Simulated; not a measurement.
# Zn2Sn2Se4Mn2, a composed functional: a self-consistent calculation at fixed positions

Program: an electronic-structure code (development build), plane waves with its own PAW datasets. The cell is a known structure type with other elements put in, at an estimated volume. It was generated, and needn't be a real material.

## Input

Lengths are in Å, energies in eV and positions fractional. Keys for the starting density, mixing and convergence are left out.

```yaml
crystal:
  lattice:
    - [0.0, 3.708734, 0.0]
    - [6.119655, -1.854367, 0.0]
    - [0.205814, 0.0, -9.28357]
  atoms:
    - { symbol: Zn, position: [0.36336, 0.72672, 0.9229] }
    - { symbol: Zn, position: [0.63664, 0.27328, 0.0771] }
    - { symbol: Sn, position: [0.29385, 0.5877, 0.31524] }
    - { symbol: Sn, position: [0.70615, 0.4123, 0.68476] }
    - { symbol: Se, position: [0.07442, 0.14884, 0.74199] }
    - { symbol: Se, position: [0.92558, 0.85116, 0.25801] }
    - { symbol: Se, position: [0.3611, 0.7222, 0.55477] }
    - { symbol: Se, position: [0.6389, 0.2778, 0.44523] }
    - { symbol: Mn, position: [0.0, 0.0, 0.5] }
    - { symbol: Mn, position: [0.0, 0.0, 0.0] }
kpoints:
  mp_grid: { grid: [4, 2, 1], shift: [0, 0, 0] }
magnetization:
  spin_polarized: false
scf:
  occupations: { method: cold, width: 0.0458 }
hamiltonian:
  pseudopotentials: { kind: paw }
  xc: { exchange: pbesol, correlation: pbesol, exx: { coeff: 0.137 } }
basis:
  ecutwfc: 420
```

## Result

The hybrid ran on the mesh above. Its free energy and density were then corrected to a 5×3×2 mesh, by adding the change that a PBEsol run showed between the two meshes.

- Free energy: -47968.4596 eV per cell, -4796.8460 eV per atom (its zero depends on the PAW datasets)
- Valence electrons: 146
- k-points at the start of the run: 6
- Spin: not polarised

Electrons near each atom are the smooth valence density's integral over a sphere (radii in Å: Zn 1.40, Sn 1.40, Se 1.40, Mn 1.40). The spheres may overlap, only waves up to 11 Å⁻¹ are summed, and the values aren't ionic charges.

| Atom | Electrons |
|---|---|
| Zn 1 | 10.96 |
| Zn 2 | 10.96 |
| Sn 3 | 12.45 |
| Sn 4 | 12.45 |
| Se 5 | 15.26 |
| Se 6 | 15.26 |
| Se 7 | 15.25 |
| Se 8 | 15.25 |
| Mn 9 | 14.59 |
| Mn 10 | 14.29 |

Long-wave Fourier components of the smooth valence density, as its integral over the cell times exp(-iG·r), in electrons:

| h k l | d, Å | Re | Im |
|---|---|---|---|
| 0 0 1 | 9.284 | -20.4 | 0.00 |
| 0 1 0 | 6.118 | 15.8 | 0.00 |
| 0 1 1 | 5.161 | 22.9 | 0.00 |
| 0 1 -1 | 5.057 | -5.47 | 0.00 |
| 0 0 2 | 4.642 | 16.2 | 0.00 |
| 0 1 2 | 3.738 | 6.05 | 0.00 |
| 0 1 -2 | 3.659 | 24.1 | 0.00 |
| 1 0 0 | 3.549 | 11.9 | 0.00 |
| 1 -1 0 | 3.549 | 11.9 | 0.00 |
| 1 0 1 | 3.322 | 11.5 | 0.00 |
| 1 -1 -1 | 3.322 | 11.5 | 0.00 |
| 1 0 -1 | 3.308 | -2.47 | 0.00 |
| 1 -1 1 | 3.308 | -2.41 | 0.00 |
| 0 0 3 | 3.095 | 9.61 | 0.00 |

This state isn't known to be the ground state.
